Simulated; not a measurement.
# RbSbSe2, a composed functional: a self-consistent calculation at fixed positions

Program: an electronic-structure code (development build), plane waves with its own PAW datasets. The cell is a known structure type with other elements put in, at an estimated volume, with no exact symmetry. It was generated, and needn't be a real material.

## Input

Lengths are in Å, energies in eV and positions fractional. Keys for the starting density, mixing and convergence are left out.

```yaml
crystal:
  lattice:
    - [4.14001656, -0.10498064, -0.02766169]
    - [-2.16092385, 3.65904793, 0.073479]
    - [-2.1501067, 1.37865607, 7.65827581]
  atoms:
    - { symbol: Rb, position: [0.53791, 0.50695, 0.501642] }
    - { symbol: Sb, position: [0.968518, 0.957552, 0.004109] }
    - { symbol: Se, position: [0.204898, 0.784071, 0.689642] }
    - { symbol: Se, position: [0.822147, 0.332367, 0.250672] }
kpoints:
  mp_grid: { grid: [5, 5, 3], shift: [0.5, 0.0, 0.5] }
magnetization:
  spin_polarized: false
scf:
  occupations: { method: cold, width: 0.2368 }
  lower_state_search: "off"
hamiltonian:
  pseudopotentials: { kind: paw }
  xc: { exchange: r2scan, correlation: pbe }
basis:
  ecutwfc: 500
```

## Result

- Free energy: -20731.2715 eV per cell, -5182.8179 eV per atom (its zero depends on the PAW datasets)
- Energy extrapolated to zero smearing: -20731.2715 eV per cell
- Valence electrons: 56
- k-points at the start of the run: 38
- Spin: not polarised

Electrons near each atom are the smooth valence density's integral over a sphere (radii in Å: Rb 1.40, Sb 1.40, Se 1.40). The spheres may overlap, only waves up to 11 Å⁻¹ are summed, and the values aren't ionic charges.

| Atom | Electrons |
|---|---|
| Rb 1 | 7.71 |
| Sb 2 | 12.66 |
| Se 3 | 15.03 |
| Se 4 | 15.00 |

Long-wave Fourier components of the smooth valence density, as the integral over the cell of the density times exp(-iG·r), in electrons:

| h k l | d, Å | Re | Im |
|---|---|---|---|
| 0 0 1 | 7.621 | 0.04 | -1.23 |
| 0 0 2 | 3.811 | -5.95 | -9.13 |
| 1 -1 -1 | 3.636 | 4.35 | 0.50 |
| 0 1 0 | 3.540 | 1.06 | 4.05 |
| 1 0 0 | 3.474 | 13.3 | 2.26 |
| 0 1 1 | 3.467 | -7.65 | 6.01 |
| 1 -1 0 | 3.465 | -7.77 | -8.03 |
| 1 0 -1 | 3.351 | -8.18 | 7.18 |
| 1 -1 -2 | 3.125 | 35.4 | -3.00 |
| 0 1 -1 | 3.004 | 31.1 | -9.19 |
| 1 0 1 | 2.999 | 31.0 | 2.43 |
| 0 1 2 | 2.875 | 15.1 | 2.11 |
| 1 -1 1 | 2.824 | 11.9 | 3.74 |
| 1 0 -2 | 2.777 | 4.55 | 2.71 |

This state isn't known to be the ground state.
